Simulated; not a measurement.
# Ca2F3P, a composed functional: a self-consistent calculation at fixed positions

Program: an electronic-structure code (development build), plane waves with its own PAW datasets. The cell is a crystal's, with a point defect. It was generated, and needn't be a real material.

## Input

Lengths are in Å, energies in eV and positions fractional. Keys for the starting density, mixing and convergence are left out.

```yaml
crystal:
  lattice:
    - [-2.87508, 5.698548, 2.819101]
    - [2.840696, -0.009706, 2.804127]
    - [2.838167, 2.834406, -0.007177]
  atoms:
    - { symbol: Ca, position: [0.981259, 0.998158, 0.992226] }
    - { symbol: Ca, position: [0.51003, 0.49016, 0.00876] }
    - { symbol: F, position: [0.120983, 0.364417, 0.261635] }
    - { symbol: F, position: [0.619438, 0.90865, 0.244026] }
    - { symbol: F, position: [0.373486, 0.120251, 0.753957] }
    - { symbol: P, position: [0.87701, 0.613927, 0.761289] }
kpoints:
  mp_grid: { grid: [3, 5, 6], shift: [0.5, 0.5, 0.0] }
magnetization:
  spin_polarized: false
scf:
  occupations: { method: fermi_dirac }
  lower_state_search: "off"
hamiltonian:
  pseudopotentials: { kind: paw }
  xc: { exchange: { pbe: 0.57, rpw86: 0.43 }, correlation: lda }
basis:
  ecutwfc: 420
```

## Result

- Free energy: -6935.4776 eV per cell, -1155.9129 eV per atom (its zero depends on the PAW datasets)
- Energy extrapolated to zero smearing: -6935.3655 eV per cell
- Valence electrons: 46
- k-points at the start of the run: 46
- Spin: not polarised

Electrons near each atom are the smooth valence density's integral over a sphere (radii in Å: Ca 1.40, F 0.96, P 1.39). The spheres may overlap, only waves up to 11 Å⁻¹ are summed, and the values aren't ionic charges.

| Atom | Electrons |
|---|---|
| Ca 1 | 8.89 |
| Ca 2 | 8.56 |
| F 3 | 6.70 |
| F 4 | 6.73 |
| F 5 | 6.72 |
| P 6 | 4.65 |

Long-wave Fourier components of the smooth valence density, as its integral over the cell times exp(-iG·r), in electrons:

| h k l | d, Å | Re | Im |
|---|---|---|---|
| 1 0 0 | 6.572 | -1.84 | -0.49 |
| 1 0 1 | 3.422 | 2.07 | -0.17 |
| 0 1 1 | 3.419 | 1.74 | 2.28 |
| 0 1 0 | 3.396 | 3.58 | -4.03 |
| 2 0 0 | 3.286 | 12.5 | -2.80 |
| 1 -1 0 | 3.275 | 10.6 | 3.24 |
| 0 0 1 | 3.271 | 12.2 | -3.56 |
| 1 1 1 | 3.260 | 12.7 | 4.21 |
| 1 -1 -1 | 2.848 | -6.83 | -1.39 |
| 2 0 1 | 2.844 | -7.25 | 0.28 |
| 1 1 0 | 2.811 | -6.99 | 0.81 |
| 2 -1 0 | 2.616 | -1.54 | 3.82 |
| 1 0 -1 | 2.601 | -3.09 | 3.37 |
| 2 1 1 | 2.591 | -3.44 | 5.15 |

This state isn't known to be the ground state.
